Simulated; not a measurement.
# RbZn4Cl3, PBE: a self-consistent calculation at fixed positions

Program: an electronic-structure code (development build), plane waves with its own PAW datasets. The cell is a known structure type with other elements put in, then strained and with its atoms displaced. It was generated, and needn't be a real material.

## Input

Lengths are in Å, energies in eV and positions fractional. Keys for the starting density, mixing and convergence are left out.

```yaml
crystal:
  lattice:
    - [4.299761, 0.09773, 0.09293]
    - [0.09773, 4.256671, 0.060294]
    - [0.235078, 0.15252, 11.112208]
  atoms:
    - { symbol: Rb, position: [0.012635, 0.999837, 0.498366] }
    - { symbol: Zn, position: [0.018174, 0.482702, 0.155024] }
    - { symbol: Zn, position: [0.500463, 0.019142, 0.151579] }
    - { symbol: Zn, position: [0.975782, 0.503076, 0.847716] }
    - { symbol: Zn, position: [0.49644, 0.993298, 0.851147] }
    - { symbol: Cl, position: [0.522154, 0.481516, 0.280977] }
    - { symbol: Cl, position: [0.504462, 0.500699, 0.710616] }
    - { symbol: Cl, position: [0.004396, 0.971607, 0.999738] }
kpoints:
  mp_grid: { grid: [4, 4, 2], shift: [0.5, 0.5, 0.0] }
magnetization:
  spin_polarized: false
scf:
  occupations: { method: gaussian, width: 0.0671 }
  lower_state_search: "off"
hamiltonian:
  pseudopotentials: { kind: paw }
  xc: pbe
basis:
  ecutwfc: 420
```

## Result

- Free energy: -19782.1995 eV per cell, -2472.7749 eV per atom (its zero depends on the PAW datasets)
- Energy extrapolated to zero smearing: -19782.1992 eV per cell
- Valence electrons: 78
- k-points at the start of the run: 16
- Spin: not polarised

Electrons near each atom are the smooth valence density's integral over a sphere (radii in Å: Rb 1.40, Zn 1.40, Cl 1.28). The spheres may overlap, only waves up to 11 Å⁻¹ are summed, and the values aren't ionic charges.

| Atom | Electrons |
|---|---|
| Rb 1 | 7.44 |
| Zn 2 | 11.08 |
| Zn 3 | 11.08 |
| Zn 4 | 11.04 |
| Zn 5 | 11.04 |
| Cl 6 | 6.24 |
| Cl 7 | 6.21 |
| Cl 8 | 6.18 |

Long-wave Fourier components of the smooth valence density, as its integral over the cell times exp(-iG·r), in electrons:

| h k l | d, Å | Re | Im |
|---|---|---|---|
| 0 0 1 | 11.102 | 22.3 | -0.37 |
| 0 0 2 | 5.551 | -12.0 | -0.16 |
| 1 0 0 | 4.294 | 0.62 | 0.40 |
| 0 1 0 | 4.252 | 0.70 | -1.34 |
| 1 0 1 | 4.062 | -0.53 | 0.14 |
| 0 1 1 | 4.006 | -1.25 | -0.03 |
| 1 0 -1 | 3.949 | 2.35 | 0.33 |
| 0 1 -1 | 3.936 | 4.46 | 0.07 |
| 0 0 3 | 3.700 | -31.0 | 1.24 |
| 1 0 2 | 3.467 | 13.5 | -0.66 |
| 0 1 2 | 3.420 | 14.7 | 2.23 |
| 0 1 -2 | 3.333 | 18.8 | 1.19 |
| 1 0 -2 | 3.329 | 17.3 | -1.60 |
| 1 1 0 | 3.091 | -18.9 | -0.62 |

This state isn't known to be the ground state.
